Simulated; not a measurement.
# Te4Cu2I2, LDA: a self-consistent calculation at fixed positions

Program: an electronic-structure code (development build), plane waves with its own PAW datasets. The cell is a known structure type with other elements put in, at an estimated volume. It was generated, and needn't be a real material.

## Input

Lengths are in Å, energies in eV and positions fractional. Keys for the starting density, mixing and convergence are left out.

```yaml
crystal:
  lattice:
    - [4.04067, 0.0, 0.0]
    - [0.0, 12.531456, 0.0]
    - [0.0, 0.0, 4.723081]
  atoms:
    - { symbol: Te, position: [0.5, 0.08158, 0.19745] }
    - { symbol: Te, position: [0.5, 0.41842, 0.19745] }
    - { symbol: Te, position: [0.5, 0.91842, 0.80255] }
    - { symbol: Te, position: [0.5, 0.58158, 0.80255] }
    - { symbol: Cu, position: [0.0, 0.0, 0.5], spin: 1, spin_axis: [-0.91576, -0.27895, -0.28907] }
    - { symbol: Cu, position: [0.0, 0.5, 0.5], spin: 1, spin_axis: [-0.45213, 0.81211, -0.36884] }
    - { symbol: I, position: [0.0, 0.25, 0.73103] }
    - { symbol: I, position: [0.0, 0.75, 0.26897] }
kpoints:
  mp_grid: { grid: [5, 2, 4], shift: [0.5, 0.0, 0.5] }
magnetization:
  noncollinear: true
  spin_orbit: false
scf:
  occupations: { method: fermi_dirac }
hamiltonian:
  pseudopotentials: { kind: paw }
  xc: lda
basis:
  ecutwfc: 420
```

## Result

- Free energy: -55131.7818 eV per cell, -6891.4727 eV per atom (its zero depends on the PAW datasets)
- Energy extrapolated to zero smearing: -55131.7401 eV per cell
- Valence electrons: 136
- k-points at the start of the run: 12
- Spin: spinor wavefunctions, with every site's spin moment under 0.01 μB

Electrons near each atom are the smooth valence density's integral over a sphere (radii in Å: Te 1.40, Cu 1.40, I 1.40). The spheres may overlap, only waves up to 11 Å⁻¹ are summed, and the values aren't ionic charges.

| Atom | Electrons |
|---|---|
| Te 1 | 14.00 |
| Te 2 | 14.00 |
| Te 3 | 14.00 |
| Te 4 | 14.00 |
| Cu 5 | 18.39 |
| Cu 6 | 18.39 |
| I 7 | 15.02 |
| I 8 | 15.02 |

Long-wave Fourier components of the smooth valence density, as the integral over the cell of the density times exp(-iG·r), in electrons:

| h k l | d, Å | Re | Im |
|---|---|---|---|
| 0 2 0 | 6.266 | 34.3 | 0.00 |
| 0 0 1 | 4.723 | -20.7 | 0.00 |
| 0 1 1 | 4.420 | 3.58 | 0.00 |
| 0 1 -1 | 4.420 | -3.58 | 0.00 |
| 1 0 0 | 4.041 | 11.4 | 0.00 |
| 0 2 1 | 3.772 | -21.5 | 0.00 |
| 0 2 -1 | 3.772 | -21.5 | 0.00 |
| 1 2 0 | 3.396 | -13.1 | 0.00 |
| 1 -2 0 | 3.396 | -13.1 | 0.00 |
| 0 4 0 | 3.133 | 32.9 | 0.00 |
| 0 3 1 | 3.129 | -57.5 | 0.00 |
| 0 3 -1 | 3.129 | 57.5 | 0.00 |
| 1 0 1 | 3.070 | -44.2 | 0.00 |
| 1 0 -1 | 3.070 | -44.2 | 0.00 |

This state isn't known to be the ground state.
